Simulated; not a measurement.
# Ga2Na2P4K4, a composed functional: a self-consistent calculation at fixed positions

Program: an electronic-structure code (development build), plane waves with its own PAW datasets. The cell is strained, with displaced atoms. It was generated, and needn't be a real material.

## Input

Lengths are in Å, energies in eV and positions fractional. Keys for the starting density, mixing and convergence are left out.

```yaml
crystal:
  lattice:
    - [0.099359, -0.009802, 6.522608]
    - [6.889787, 0.150772, 0.102649]
    - [3.560396, 7.518432, -3.221074]
  atoms:
    - { symbol: Ga, position: [0.758518, 0.485885, 0.010841] }
    - { symbol: Ga, position: [0.246443, 0.514473, 0.983741] }
    - { symbol: Na, position: [0.247627, 0.998861, 0.999865] }
    - { symbol: Na, position: [0.757038, 0.006836, 0.997169] }
    - { symbol: P, position: [0.590631, 0.614064, 0.185007] }
    - { symbol: P, position: [0.399711, 0.390588, 0.813617] }
    - { symbol: P, position: [0.910598, 0.787888, 0.812184] }
    - { symbol: P, position: [0.098661, 0.201113, 0.185325] }
    - { symbol: K, position: [0.817955, 0.418115, 0.649162] }
    - { symbol: K, position: [0.176383, 0.58301, 0.349485] }
    - { symbol: K, position: [0.677837, 0.057683, 0.352296] }
    - { symbol: K, position: [0.323978, 0.929237, 0.649022] }
kpoints:
  mp_grid: { grid: [3, 3, 3], shift: [0.5, 0.5, 0.5] }
magnetization:
  spin_polarized: false
scf:
  occupations: { method: fermi_dirac }
  lower_state_search: "off"
hamiltonian:
  pseudopotentials: { kind: paw }
  xc: { exchange: { rpw86: 0.29, rpbe: 0.71 }, correlation: pbe }
basis:
  ecutwfc: 420
```

## Result

- Free energy: -19809.8870 eV per cell, -1650.8239 eV per atom (its zero depends on the PAW datasets)
- Energy extrapolated to zero smearing: -19809.8865 eV per cell
- Valence electrons: 100
- k-points at the start of the run: 14
- Spin: not polarised

Electrons near each atom are the smooth valence density's integral over a sphere (radii in Å: Ga 1.40, Na 1.40, P 1.39, K 1.40). The spheres may overlap, only waves up to 11 Å⁻¹ are summed, and the values aren't ionic charges.

| Atom | Electrons |
|---|---|
| Ga 1 | 11.91 |
| Ga 2 | 11.99 |
| Na 3 | 8.31 |
| Na 4 | 8.30 |
| P 5 | 4.36 |
| P 6 | 4.39 |
| P 7 | 4.42 |
| P 8 | 4.40 |
| K 9 | 7.83 |
| K 10 | 7.83 |
| K 11 | 7.83 |
| K 12 | 7.83 |

Long-wave Fourier components of the smooth valence density, as its integral over the cell times exp(-iG·r), in electrons:

| h k l | d, Å | Re | Im |
|---|---|---|---|
| 0 0 1 | 7.433 | 29.0 | 0.59 |
| 0 1 1 | 6.353 | -10.5 | -1.30 |
| 0 1 0 | 6.143 | -10.3 | 0.52 |
| 1 0 -1 | 5.980 | -0.27 | -0.30 |
| 1 0 0 | 5.963 | 1.19 | -0.27 |
| 1 1 0 | 4.806 | 1.91 | -0.05 |
| 1 -1 -1 | 4.663 | -1.40 | 0.30 |
| 0 1 2 | 4.108 | -6.05 | -0.95 |
| 1 1 1 | 4.088 | 9.03 | 0.30 |
| 1 -1 -2 | 4.010 | 10.9 | -0.02 |
| 1 1 -1 | 3.986 | -5.88 | -0.56 |
| 1 0 -2 | 3.953 | -2.19 | 0.10 |
| 0 1 -1 | 3.940 | -6.13 | 0.09 |
| 1 0 1 | 3.938 | 2.82 | -0.32 |

This state isn't known to be the ground state.
